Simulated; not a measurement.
# O4Co2Au2, PBEsol +U: a self-consistent calculation at fixed positions

Program: an electronic-structure code (development build), plane waves with its own PAW datasets. The cell is a known structure type with other elements put in, at an estimated volume. It was generated, and needn't be a real material.

## Input

Lengths are in Å, energies in eV and positions fractional. Keys for the starting density, mixing and convergence are left out.

```yaml
crystal:
  lattice:
    - [2.937757, 0.0, 0.0]
    - [-1.468878, 2.544176, 0.0]
    - [0.0, 0.0, 12.053039]
  atoms:
    - { symbol: O, position: [0.3333, 0.6667, 0.0792] }
    - { symbol: O, position: [0.6666, 0.3333, 0.5792] }
    - { symbol: O, position: [0.3333, 0.6667, 0.4208] }
    - { symbol: O, position: [0.6667, 0.3334, 0.9208] }
    - { symbol: Co, position: [0.0, 0.0, 0.0] }
    - { symbol: Co, position: [0.0, 0.0, 0.5] }
    - { symbol: Au, position: [0.3333, 0.6667, 0.25] }
    - { symbol: Au, position: [0.6666, 0.3333, 0.75] }
kpoints:
  mp_grid: { grid: [7, 7, 2], shift: [0.0, 0.0, 0.0] }
magnetization:
  spin_polarized: true
scf:
  occupations: { method: fermi_dirac, width: 0.0327 }
hamiltonian:
  pseudopotentials: { kind: paw }
  xc: pbesol
  hubbard:
    projectors: all-electron-ortho-atomic
    sites: [{ species: Co, l: d, u_eff: 1.33 }]
    double_counting: amf
basis:
  ecutwfc: 420
```

## Result

- Free energy: -38440.4549 eV per cell, -4805.0569 eV per atom (its zero depends on the PAW datasets)
- Energy extrapolated to zero smearing: -38440.4549 eV per cell
- Valence electrons: 96
- k-points at the start of the run: 50
- Spin: collinear, with every site's spin moment under 0.01 μB

Electrons near each atom are the smooth valence density's integral over a sphere (radii in Å: O 0.95, Co 1.39, Au 1.40). The spheres may overlap, only waves up to 11 Å⁻¹ are summed, and the values aren't ionic charges.

| Atom | Electrons |
|---|---|
| O 1 | 5.66 |
| O 2 | 5.66 |
| O 3 | 5.66 |
| O 4 | 5.66 |
| Co 5 | 17.59 |
| Co 6 | 17.59 |
| Au 7 | 17.90 |
| Au 8 | 17.90 |

Long-wave Fourier components of the smooth valence density, as its integral over the cell times exp(-iG·r), in electrons:

| h k l | d, Å | Re | Im |
|---|---|---|---|
| 0 0 2 | 6.027 | 9.80 | 0.00 |
| 0 0 4 | 3.013 | 41.5 | 0.00 |
| 0 1 0 | 2.544 | 5.24 | 0.00 |
| 1 0 0 | 2.544 | 5.24 | 0.00 |
| 1 -1 0 | 2.544 | 5.24 | -0.01 |
| 0 1 1 | 2.489 | 22.8 | 0.00 |
| 0 1 -1 | 2.489 | -22.8 | 0.00 |
| 1 0 1 | 2.489 | -22.8 | -0.01 |
| 1 0 -1 | 2.489 | 22.8 | 0.01 |
| 1 -1 1 | 2.489 | 22.8 | 0.01 |
| 1 -1 -1 | 2.489 | -22.8 | -0.01 |
| 0 1 2 | 2.344 | 26.6 | 0.00 |
| 0 1 -2 | 2.344 | 26.6 | 0.00 |
| 1 0 2 | 2.344 | 26.6 | 0.00 |

This state isn't known to be the ground state.
